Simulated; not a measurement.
# RbZn4Si3, r2SCAN: a self-consistent calculation at fixed positions

Program: an electronic-structure code (development build), plane waves with its own PAW datasets. The cell is a crystal's, with a point defect. It was generated, and needn't be a real material.

## Input

Lengths are in Å, energies in eV and positions fractional. Keys for the starting density, mixing and convergence are left out.

```yaml
crystal:
  lattice:
    - [3.990711, -0.004851, 0.008426]
    - [-0.004851, 4.007972, -0.017197]
    - [0.020916, -0.04269, 9.918495]
  atoms:
    - { symbol: Rb, position: [0.037276, 0.020462, 0.49589] }
    - { symbol: Zn, position: [0.971239, 0.465354, 0.149167] }
    - { symbol: Si, position: [0.489883, 0.971911, 0.158506] }
    - { symbol: Zn, position: [0.901215, 0.477036, 0.856784] }
    - { symbol: Zn, position: [0.504159, 0.947999, 0.824313] }
    - { symbol: Si, position: [0.519096, 0.472533, 0.313921] }
    - { symbol: Zn, position: [0.437704, 0.395421, 0.753627] }
    - { symbol: Si, position: [0.984661, 0.972398, 0.013858] }
kpoints:
  mp_grid: { grid: [5, 5, 2], shift: [0.5, 0.5, 0.5] }
magnetization:
  spin_polarized: false
scf:
  occupations: { method: fermi_dirac }
  lower_state_search: "off"
hamiltonian:
  pseudopotentials: { kind: paw }
  xc: r2scan
basis:
  ecutwfc: 500
```

## Result

- Free energy: -18494.4560 eV per cell, -2311.8070 eV per atom (its zero depends on the PAW datasets)
- Energy extrapolated to zero smearing: -18494.4281 eV per cell
- Valence electrons: 69
- k-points at the start of the run: 25
- Spin: not polarised

Electrons near each atom are the smooth valence density's integral over a sphere (radii in Å: Rb 1.40, Zn 1.40, Si 1.40). The spheres may overlap, only waves up to 11 Å⁻¹ are summed, and the values aren't ionic charges.

| Atom | Electrons |
|---|---|
| Rb 1 | 7.49 |
| Zn 2 | 11.53 |
| Si 3 | 3.32 |
| Zn 4 | 11.65 |
| Zn 5 | 11.84 |
| Si 6 | 3.29 |
| Zn 7 | 11.99 |
| Si 8 | 3.57 |

Long-wave Fourier components of the smooth valence density, as its integral over the cell times exp(-iG·r), in electrons:

| h k l | d, Å | Re | Im |
|---|---|---|---|
| 0 0 1 | 9.918 | 15.3 | 14.8 |
| 0 0 2 | 4.959 | -15.9 | 8.51 |
| 0 1 0 | 4.008 | -10.1 | -6.68 |
| 1 0 0 | 3.991 | 2.26 | 2.93 |
| 0 1 -1 | 3.727 | -11.7 | -0.18 |
| 1 0 1 | 3.708 | 2.71 | -10.0 |
| 0 1 1 | 3.705 | -6.78 | 1.03 |
| 1 0 -1 | 3.697 | 1.67 | 21.3 |
| 0 0 3 | 3.306 | -29.1 | -10.0 |
| 0 1 -2 | 3.130 | 14.4 | 0.22 |
| 1 0 2 | 3.115 | 12.1 | -7.82 |
| 0 1 2 | 3.104 | 10.1 | 8.14 |
| 1 0 -2 | 3.103 | 19.0 | 8.93 |
| 1 -1 0 | 2.831 | -10.5 | -3.44 |

This state isn't known to be the ground state.
